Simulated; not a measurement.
# F3KMn, r2SCAN with spin-orbit coupling: a self-consistent calculation at fixed positions

Program: an electronic-structure code (development build), plane waves with its own PAW datasets. The cell is strained, with displaced atoms. It was generated, and needn't be a real material.

## Input

Lengths are in Å, energies in eV and positions fractional. Keys for the starting density, mixing and convergence are left out.

```yaml
crystal:
  lattice:
    - [4.238059, 0.045519, 0.031322]
    - [0.045519, 4.195752, 0.043856]
    - [0.031322, 0.043856, 4.196013]
  atoms:
    - { symbol: F, position: [0.496355, 0.003353, 0.00056] }
    - { symbol: F, position: [0.991252, 0.496046, 0.999586] }
    - { symbol: F, position: [0.001026, 0.001639, 0.494087] }
    - { symbol: K, position: [0.497276, 0.501546, 0.505473] }
    - { symbol: Mn, position: [0.997248, 0.998445, 0.005181], spin: 4.5, spin_axis: [0.00746, 0.01045, 0.99992] }
kpoints:
  mp_grid: { grid: [4, 4, 4], shift: [0.0, 0.0, 0.0] }
magnetization:
  noncollinear: true
  spin_orbit: true
scf:
  occupations: { method: fermi_dirac }
hamiltonian:
  pseudopotentials: { kind: paw_fr }
  xc: r2scan
basis:
  ecutwfc: 500
```

## Result

- Free energy: -7880.2190 eV per cell, -1576.0438 eV per atom (its zero depends on the PAW datasets)
- Energy extrapolated to zero smearing: -7880.2190 eV per cell
- Valence electrons: 45
- k-points at the start of the run: 64
- Spin: spinor wavefunctions
- Total spin moment of the cell: about (0.0, 0.1, 5.0) μB

Electrons near each atom are the smooth valence density's integral over a sphere (radii in Å: F 0.96, K 1.40, Mn 1.40). The spheres may overlap, only waves up to 11 Å⁻¹ are summed, and the values aren't ionic charges. The spin moments are the program's own, under a smooth weight round each atom that overlaps its neighbours', so an atom can show some of a neighbour's spin and they needn't add up to the total.

| Atom | Electrons | Spin moment (x, y, z), μB |
|---|---|---|
| F 1 | 6.75 | 0.00, 0.00, 0.29 |
| F 2 | 6.75 | 0.00, 0.00, 0.32 |
| F 3 | 6.75 | 0.00, 0.00, 0.32 |
| K 4 | 7.80 | 0.00, 0.00, 0.00 |
| Mn 5 | 14.17 | 0.03, 0.04, 4.35 |

Long-wave Fourier components of the smooth valence density, as its integral over the cell times exp(-iG·r), in electrons:

| h k l | d, Å | Re | Im |
|---|---|---|---|
| 1 0 0 | 4.237 | 11.9 | 0.26 |
| 0 0 1 | 4.195 | 11.9 | -0.41 |
| 0 1 0 | 4.194 | 11.9 | -0.18 |
| 1 1 0 | 3.013 | 9.86 | -0.23 |
| 1 0 1 | 3.003 | 9.81 | -0.20 |
| 0 1 1 | 2.997 | 9.81 | -0.90 |
| 1 0 -1 | 2.960 | 9.70 | 1.15 |
| 1 -1 0 | 2.950 | 9.70 | -0.18 |
| 0 1 -1 | 2.936 | 9.66 | 0.60 |
| 1 1 1 | 2.477 | -9.63 | -0.44 |
| 1 1 -1 | 2.419 | -9.38 | 0.23 |
| 1 -1 -1 | 2.418 | -9.38 | -0.08 |
| 1 -1 1 | 2.408 | -9.34 | -0.74 |
| 2 0 0 | 2.119 | 24.1 | 1.00 |

This state isn't known to be the ground state.
